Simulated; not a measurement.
# Se6Tl6B2, r2SCAN: a self-consistent calculation at fixed positions

Program: an electronic-structure code (development build), plane waves with its own PAW datasets. The cell is strained, with displaced atoms. It was generated, and needn't be a real material.

## Input

Lengths are in Å, energies in eV and positions fractional. Keys for the starting density, mixing and convergence are left out.

```yaml
crystal:
  lattice:
    - [5.698596, 0.018644, -0.049807]
    - [0.033944, 10.160694, 0.020299]
    - [-0.99076, 0.01061, 6.984778]
  atoms:
    - { symbol: Se, position: [0.718437, 0.244144, 0.488265] }
    - { symbol: Se, position: [0.316281, 0.746482, 0.547797] }
    - { symbol: Se, position: [0.23088, 0.076959, 0.174668] }
    - { symbol: Se, position: [0.778509, 0.573618, 0.851923] }
    - { symbol: Se, position: [0.76528, 0.908981, 0.851318] }
    - { symbol: Se, position: [0.245571, 0.418964, 0.147836] }
    - { symbol: Tl, position: [0.738521, 0.556759, 0.348398] }
    - { symbol: Tl, position: [0.24589, 0.065221, 0.634674] }
    - { symbol: Tl, position: [0.265669, 0.447221, 0.686037] }
    - { symbol: Tl, position: [0.706287, 0.920572, 0.30972] }
    - { symbol: Tl, position: [0.808767, 0.24077, 0.998207] }
    - { symbol: Tl, position: [0.174485, 0.741235, 0.014123] }
    - { symbol: B, position: [0.413316, 0.248195, 0.259284] }
    - { symbol: B, position: [0.607452, 0.746541, 0.732234] }
kpoints:
  mp_grid: { grid: [3, 2, 3], shift: [0.0, 0.0, 0.0] }
magnetization:
  spin_polarized: false
scf:
  occupations: { method: fermi_dirac }
  lower_state_search: "off"
hamiltonian:
  pseudopotentials: { kind: paw }
  xc: r2scan
total_charge: 2
basis:
  ecutwfc: 500
```

## Result

- Free energy: -101950.0369 eV per cell, -7282.1455 eV per atom (its zero depends on the PAW datasets)
- Energy extrapolated to zero smearing: -101949.8863 eV per cell
- Valence electrons: 178
- k-points at the start of the run: 10
- Spin: not polarised

Electrons near each atom are the smooth valence density's integral over a sphere (radii in Å: Se 1.40, Tl 1.40, B 1.15). The spheres may overlap, only waves up to 11 Å⁻¹ are summed, and the values aren't ionic charges.

| Atom | Electrons |
|---|---|
| Se 1 | 14.82 |
| Se 2 | 15.02 |
| Se 3 | 14.95 |
| Se 4 | 14.93 |
| Se 5 | 14.97 |
| Se 6 | 14.92 |
| Tl 7 | 11.07 |
| Tl 8 | 11.07 |
| Tl 9 | 11.09 |
| Tl 10 | 11.08 |
| Tl 11 | 11.09 |
| Tl 12 | 11.11 |
| B 13 | 2.51 |
| B 14 | 2.75 |

Long-wave Fourier components of the smooth valence density, as its integral over the cell times exp(-iG·r), in electrons:

| h k l | d, Å | Re | Im |
|---|---|---|---|
| 0 1 0 | 10.161 | -1.47 | 1.80 |
| 0 0 1 | 6.976 | 3.86 | 0.31 |
| 0 1 1 | 5.762 | -20.1 | -2.69 |
| 0 1 -1 | 5.740 | 15.0 | 6.30 |
| 1 0 0 | 5.635 | -2.14 | 1.06 |
| 0 2 0 | 5.080 | 5.11 | -1.39 |
| 1 1 0 | 4.943 | -0.49 | -1.82 |
| 1 -1 0 | 4.913 | -0.51 | 2.62 |
| 1 0 -1 | 4.743 | 30.8 | -0.06 |
| 1 1 -1 | 4.303 | -14.1 | 6.48 |
| 1 -1 -1 | 4.292 | 17.7 | 3.47 |
| 0 2 1 | 4.115 | 10.3 | 2.33 |
| 0 2 -1 | 4.099 | 9.80 | 7.33 |
| 1 0 1 | 4.095 | 9.06 | 3.48 |

This state isn't known to be the ground state.
